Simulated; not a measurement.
# In3S8Mn2, r2SCAN: a self-consistent calculation at fixed positions

Program: an electronic-structure code (development build), plane waves with its own PAW datasets. The cell is a crystal's, with a point defect. It was generated, and needn't be a real material.

## Input

Lengths are in Å, energies in eV and positions fractional. Keys for the starting density, mixing and convergence are left out.

```yaml
crystal:
  lattice:
    - [-0.01898, 5.300619, 5.273653]
    - [5.276566, -0.001686, 5.256359]
    - [5.291564, 5.298323, -0.016683]
  atoms:
    - { symbol: In, position: [0.586716, 0.627142, 0.61875] }
    - { symbol: In, position: [0.607075, 0.608009, 0.122326] }
    - { symbol: In, position: [0.637232, 0.12998, 0.648806] }
    - { symbol: S, position: [0.391448, 0.336849, 0.393415] }
    - { symbol: S, position: [0.369459, 0.846844, 0.868093] }
    - { symbol: S, position: [0.375693, 0.387639, 0.877138] }
    - { symbol: S, position: [0.862964, 0.404894, 0.914987] }
    - { symbol: S, position: [0.860641, 0.386321, 0.379311] }
    - { symbol: S, position: [0.848715, 0.867647, 0.879149] }
    - { symbol: S, position: [0.408712, 0.869068, 0.354781] }
    - { symbol: S, position: [0.850352, 0.865071, 0.419591] }
    - { symbol: Mn, position: [0.0061, 0.974219, 0.020312] }
    - { symbol: Mn, position: [0.272879, 0.24982, 0.238214] }
kpoints:
  mp_grid: { grid: [3, 3, 3], shift: [0.5, 0.5, 0.5] }
magnetization:
  spin_polarized: false
scf:
  occupations: { method: gaussian, width: 0.0111 }
  lower_state_search: "off"
hamiltonian:
  pseudopotentials: { kind: paw }
  xc: r2scan
basis:
  ecutwfc: 500
```

## Result

- Free energy: -31890.3334 eV per cell, -2453.1026 eV per atom (its zero depends on the PAW datasets)
- Energy extrapolated to zero smearing: -31890.3332 eV per cell
- Valence electrons: 117
- k-points at the start of the run: 14
- Spin: not polarised

Electrons near each atom are the smooth valence density's integral over a sphere (radii in Å: In 1.40, S 1.32, Mn 1.40). The spheres may overlap, only waves up to 11 Å⁻¹ are summed, and the values aren't ionic charges.

| Atom | Electrons |
|---|---|
| In 1 | 11.59 |
| In 2 | 11.62 |
| In 3 | 11.48 |
| S 4 | 5.31 |
| S 5 | 5.44 |
| S 6 | 5.43 |
| S 7 | 5.34 |
| S 8 | 5.35 |
| S 9 | 5.32 |
| S 10 | 5.37 |
| S 11 | 5.21 |
| Mn 12 | 14.12 |
| Mn 13 | 14.46 |

Long-wave Fourier components of the smooth valence density, as its integral over the cell times exp(-iG·r), in electrons:

| h k l | d, Å | Re | Im |
|---|---|---|---|
| 1 0 0 | 6.122 | -16.3 | 9.85 |
| 0 0 1 | 6.119 | 7.50 | -6.16 |
| 0 1 0 | 6.095 | 3.18 | -2.86 |
| 1 1 1 | 6.093 | 3.68 | 7.55 |
| 1 0 1 | 5.300 | 0.56 | -11.1 |
| 0 1 1 | 5.293 | -3.02 | 9.95 |
| 1 1 0 | 5.273 | 3.30 | -6.50 |
| 1 0 -1 | 3.748 | 31.0 | -1.20 |
| 1 -1 0 | 3.747 | 31.0 | -1.66 |
| 1 1 2 | 3.744 | 13.5 | -9.38 |
| 2 1 1 | 3.739 | 31.5 | -11.4 |
| 0 1 -1 | 3.738 | 13.7 | 1.08 |
| 1 2 1 | 3.724 | 14.4 | 5.08 |
| 1 -1 -1 | 3.198 | 18.9 | 13.6 |

This state isn't known to be the ground state.
